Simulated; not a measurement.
# Nd4Cu4S8, r2SCAN +U: a self-consistent calculation at fixed positions

Program: an electronic-structure code (development build), plane waves with its own PAW datasets. The cell is a known structure type with other elements put in, at an estimated volume. It was generated, and needn't be a real material.

## Input

Lengths are in Å, energies in eV and positions fractional. Keys for the starting density, mixing and convergence are left out.

```yaml
crystal:
  lattice:
    - [6.44687, 0.0, 0.0]
    - [0.0, 7.103335, 0.0]
    - [-1.019768, 0.0, 6.675094]
  atoms:
    - { symbol: Nd, position: [0.80755, 0.05263, 0.19761] }
    - { symbol: Nd, position: [0.19245, 0.55263, 0.30239] }
    - { symbol: Nd, position: [0.19245, 0.94737, 0.80239] }
    - { symbol: Nd, position: [0.80755, 0.44737, 0.69761] }
    - { symbol: Cu, position: [0.4135, 0.1558, 0.4372] }
    - { symbol: Cu, position: [0.5865, 0.6558, 0.0628] }
    - { symbol: Cu, position: [0.5865, 0.8442, 0.5628] }
    - { symbol: Cu, position: [0.4135, 0.3442, 0.9372] }
    - { symbol: S, position: [0.4116, 0.6161, 0.7196] }
    - { symbol: S, position: [0.5884, 0.1161, 0.7804] }
    - { symbol: S, position: [0.5884, 0.3839, 0.2804] }
    - { symbol: S, position: [0.4116, 0.8839, 0.2196] }
    - { symbol: S, position: [0.0832, 0.2279, 0.5008] }
    - { symbol: S, position: [0.9168, 0.7279, 0.9992] }
    - { symbol: S, position: [0.9168, 0.7721, 0.4992] }
    - { symbol: S, position: [0.0832, 0.2721, 0.0008] }
kpoints:
  mp_grid: { grid: [3, 3, 3], shift: [0.0, 0.0, 0.5] }
magnetization:
  spin_polarized: false
scf:
  occupations: { method: cold, width: 0.0278 }
hamiltonian:
  pseudopotentials: { kind: paw }
  xc: r2scan
  hubbard:
    projectors: all-electron-ortho-atomic
    sites:
      - { species: Cu, l: d, u_eff: 6.85 }
      - { species: Nd, l: f, u_eff: 2.33 }
total_charge: -1
basis:
  ecutwfc: 500
```

## Result

- Free energy: -63147.8566 eV per cell, -3946.7410 eV per atom (its zero depends on the PAW datasets)
- Energy extrapolated to zero smearing: -63147.8562 eV per cell
- Valence electrons: 181
- k-points at the start of the run: 14 (the crystal's symmetry wasn't imposed)
- Spin: not polarised

Electrons near each atom are the smooth valence density's integral over a sphere (radii in Å: Nd 1.40, Cu 1.40, S 1.32). The spheres may overlap, only waves up to 11 Å⁻¹ are summed, and the values aren't ionic charges.

| Atom | Electrons |
|---|---|
| Nd 1 | 11.56 |
| Nd 2 | 11.56 |
| Nd 3 | 11.56 |
| Nd 4 | 11.56 |
| Cu 5 | 18.83 |
| Cu 6 | 18.82 |
| Cu 7 | 18.83 |
| Cu 8 | 18.82 |
| S 9 | 5.54 |
| S 10 | 5.54 |
| S 11 | 5.54 |
| S 12 | 5.54 |
| S 13 | 5.56 |
| S 14 | 5.55 |
| S 15 | 5.56 |
| S 16 | 5.55 |

Eigenvalues of the Hubbard occupation matrices (for one spin):

- Nd 1 4f: 0.01 0.01 0.01 0.02 0.03 0.65 0.99
- Nd 2 4f: 0.01 0.01 0.01 0.02 0.03 0.65 0.99
- Nd 3 4f: 0.01 0.01 0.01 0.02 0.03 0.65 0.99
- Nd 4 4f: 0.01 0.01 0.01 0.02 0.03 0.65 0.99
- Cu 5 3d: 0.98 0.98 0.99 0.99 0.99
- Cu 6 3d: 0.98 0.98 0.99 0.99 0.99
- Cu 7 3d: 0.98 0.98 0.99 0.99 0.99
- Cu 8 3d: 0.98 0.98 0.99 0.99 0.99

Long-wave Fourier components of the smooth valence density, as its integral over the cell times exp(-iG·r), in electrons:

| h k l | d, Å | Re | Im |
|---|---|---|---|
| 1 0 0 | 6.373 | -44.2 | 0.00 |
| 0 1 1 | 4.864 | -22.7 | 0.00 |
| 0 1 -1 | 4.864 | -22.7 | 0.00 |
| 1 1 0 | 4.744 | -19.7 | 0.00 |
| 1 -1 0 | 4.744 | 19.7 | 0.00 |
| 1 1 -1 | 4.090 | 12.3 | 0.00 |
| 1 -1 -1 | 4.090 | 12.2 | 0.00 |
| 1 1 1 | 3.676 | 42.7 | 0.00 |
| 1 -1 1 | 3.676 | 42.7 | 0.00 |
| 0 2 0 | 3.552 | -10.5 | 0.00 |
| 0 0 2 | 3.337 | 20.6 | 0.00 |
| 2 0 0 | 3.187 | 18.1 | 0.00 |
| 1 0 -2 | 3.159 | -60.0 | 0.00 |
| 0 2 1 | 3.135 | -26.1 | 0.00 |

This state isn't known to be the ground state.
